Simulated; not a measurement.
# F6CuSn, r2SCAN: a self-consistent calculation at fixed positions

Program: an electronic-structure code (development build), plane waves with its own PAW datasets. The cell matches entry 1537437 of the Crystallography Open Database, at 1.014 times its volume per atom.

## Input

Lengths are in Å, energies in eV and positions fractional. Keys for the starting density, mixing and convergence are left out.

```yaml
crystal:
  lattice:
    - [2.57680022, 1.48771284, 4.62786287]
    - [-2.57680022, 1.48771284, 4.62786287]
    - [0.0, -2.97543573, 4.62786287]
  atoms:
    - { symbol: F, position: [0.421, 0.809, 0.019] }
    - { symbol: F, position: [0.019, 0.421, 0.809] }
    - { symbol: F, position: [0.809, 0.019, 0.421] }
    - { symbol: F, position: [0.579, 0.191, 0.981] }
    - { symbol: F, position: [0.981, 0.579, 0.191] }
    - { symbol: F, position: [0.191, 0.981, 0.579] }
    - { symbol: Cu, position: [0.5, 0.5, 0.5] }
    - { symbol: Sn, position: [0.0, 0.0, 0.0] }
kpoints:
  mp_grid: { grid: [4, 4, 4], shift: [0.5, 0.5, 0.5] }
magnetization:
  spin_polarized: true
scf:
  occupations: { method: fermi_dirac, width: 0.0139 }
hamiltonian:
  pseudopotentials: { kind: paw }
  xc: r2scan
basis:
  ecutwfc: 500
```

## Result

- Free energy: -17527.5633 eV per cell, -2190.9454 eV per atom (its zero depends on the PAW datasets)
- Energy extrapolated to zero smearing: -17527.5568 eV per cell
- Valence electrons: 75
- k-points at the start of the run: 12
- Spin: collinear
- Total spin moment of the cell: about 1.0 μB

Electrons near each atom are the smooth valence density's integral over a sphere (radii in Å: F 0.96, Cu 1.40, Sn 1.40). The spheres may overlap, only waves up to 11 Å⁻¹ are summed, and the values aren't ionic charges. The spin moments are the program's own, from other spheres that don't overlap.

| Atom | Electrons | Spin moment, μB |
|---|---|---|
| F 1 | 6.72 | 0.04 |
| F 2 | 6.72 | 0.04 |
| F 3 | 6.72 | 0.04 |
| F 4 | 6.72 | 0.04 |
| F 5 | 6.72 | 0.04 |
| F 6 | 6.72 | 0.04 |
| Cu 7 | 17.51 | 0.74 |
| Sn 8 | 12.91 | 0.00 |

Long-wave Fourier components of the smooth valence density, as its integral over the cell times exp(-iG·r), in electrons:

| h k l | d, Å | Re | Im |
|---|---|---|---|
| 1 1 1 | 4.628 | -5.75 | 0.00 |
| 0 0 1 | 4.249 | -0.10 | 0.00 |
| 0 1 0 | 4.249 | -0.10 | 0.00 |
| 1 0 0 | 4.249 | -0.10 | 0.00 |
| 0 1 1 | 3.754 | 20.7 | 0.00 |
| 1 0 1 | 3.754 | 20.7 | 0.00 |
| 1 1 0 | 3.754 | 20.7 | 0.00 |
| 1 1 2 | 2.740 | 24.7 | 0.00 |
| 1 2 1 | 2.740 | 24.7 | 0.00 |
| 2 1 1 | 2.740 | 24.7 | 0.00 |
| 0 1 -1 | 2.577 | 7.15 | 0.00 |
| 1 0 -1 | 2.577 | 7.15 | 0.00 |
| 1 -1 0 | 2.577 | 7.15 | 0.00 |
| 2 1 2 | 2.358 | -10.8 | 0.00 |

A later search on this cell and these settings reached a state 14 meV per atom lower, so the state above isn't the ground state.
